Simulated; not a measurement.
# Sr2Ni2O4, PBEsol +U with spin-orbit coupling: a self-consistent calculation at fixed positions

Program: an electronic-structure code (development build), plane waves with its own PAW datasets. The cell is strained, with displaced atoms. It was generated, and needn't be a real material.

## Input

Lengths are in Å, energies in eV and positions fractional. Keys for the starting density, mixing and convergence are left out.

```yaml
crystal:
  lattice:
    - [3.610007, -0.00439, 0.009891]
    - [1.815032, -8.257614, -0.018302]
    - [-0.010813, -0.011125, -3.898232]
  atoms:
    - { symbol: Sr, position: [0.330619, 0.347981, 0.751627] }
    - { symbol: Sr, position: [0.68171, 0.669502, 0.253202] }
    - { symbol: Ni, position: [0.052011, 0.884498, 0.777886], spin: 2, spin_axis: [-0.00277, -0.00285, -0.99999] }
    - { symbol: Ni, position: [0.949972, 0.122137, 0.219588], spin: 2, spin_axis: [-0.00277, -0.00285, -0.99999] }
    - { symbol: O, position: [0.933179, 0.116172, 0.765028] }
    - { symbol: O, position: [0.037849, 0.887089, 0.236759] }
    - { symbol: O, position: [0.18229, 0.637595, 0.753817] }
    - { symbol: O, position: [0.820013, 0.361971, 0.224254] }
kpoints:
  mp_grid: { grid: [5, 2, 5], shift: [0.5, 0.5, 0.5] }
magnetization:
  noncollinear: true
  spin_orbit: true
scf:
  occupations: { method: fermi_dirac }
hamiltonian:
  pseudopotentials: { kind: paw_fr }
  xc: pbesol
  hubbard:
    projectors: all-electron-ortho-atomic
    sites: [{ species: Ni, l: d, u_eff: 1.62 }]
basis:
  ecutwfc: 420
```

## Result

- Free energy: -20841.9233 eV per cell, -2605.2404 eV per atom (its zero depends on the PAW datasets)
- Energy extrapolated to zero smearing: -20841.8871 eV per cell
- Valence electrons: 80
- k-points at the start of the run: 50
- Spin: spinor wavefunctions
- Total spin moment of the cell: about (-0.3, 0.0, 0.0) μB

Electrons near each atom are the smooth valence density's integral over a sphere (radii in Å: Sr 1.40, Ni 1.38, O 0.95). The spheres may overlap, only waves up to 11 Å⁻¹ are summed, and the values aren't ionic charges. The spin moments are the program's own, under a smooth weight round each atom that overlaps its neighbours', so an atom can show some of a neighbour's spin and they needn't add up to the total.

| Atom | Electrons | Spin moment (x, y, z), μB |
|---|---|---|
| Sr 1 | 8.14 | 0.00, 0.00, 0.00 |
| Sr 2 | 8.13 | 0.00, 0.00, 0.00 |
| Ni 3 | 18.14 | -0.15, -0.04, 0.00 |
| Ni 4 | 18.17 | -0.12, 0.01, -0.01 |
| O 5 | 5.67 | -0.04, 0.00, 0.00 |
| O 6 | 5.68 | -0.03, -0.01, 0.00 |
| O 7 | 5.59 | -0.01, 0.00, 0.00 |
| O 8 | 5.59 | -0.01, 0.00, 0.00 |

Eigenvalues of the Hubbard occupation matrices (spin and orbital together):

- Ni 3 3d: 0.37 0.44 0.92 0.93 0.97 0.98 0.98 0.99 0.99 0.99
- Ni 4 3d: 0.39 0.41 0.93 0.93 0.96 0.98 0.98 0.99 0.99 0.99

Long-wave Fourier components of the smooth valence density, as its integral over the cell times exp(-iG·r), in electrons:

| h k l | d, Å | Re | Im |
|---|---|---|---|
| 0 1 0 | 8.255 | 17.1 | -0.12 |
| 0 2 0 | 4.128 | -3.46 | 0.48 |
| 0 0 1 | 3.898 | 7.30 | 0.11 |
| 0 1 1 | 3.533 | -7.07 | -1.15 |
| 1 1 0 | 3.529 | 33.6 | 0.55 |
| 1 0 0 | 3.525 | 35.6 | 0.82 |
| 0 1 -1 | 3.517 | 15.0 | -0.73 |
| 1 2 0 | 3.022 | 14.9 | -1.56 |
| 1 -1 0 | 3.015 | 18.0 | 0.85 |
| 0 2 1 | 2.842 | -16.2 | 2.22 |
| 0 2 -1 | 2.826 | 16.9 | -1.35 |
| 0 3 0 | 2.752 | -5.22 | -0.18 |
| 1 0 -1 | 2.623 | -14.2 | 1.07 |
| 1 1 -1 | 2.621 | 26.4 | -1.81 |

This state isn't known to be the ground state.
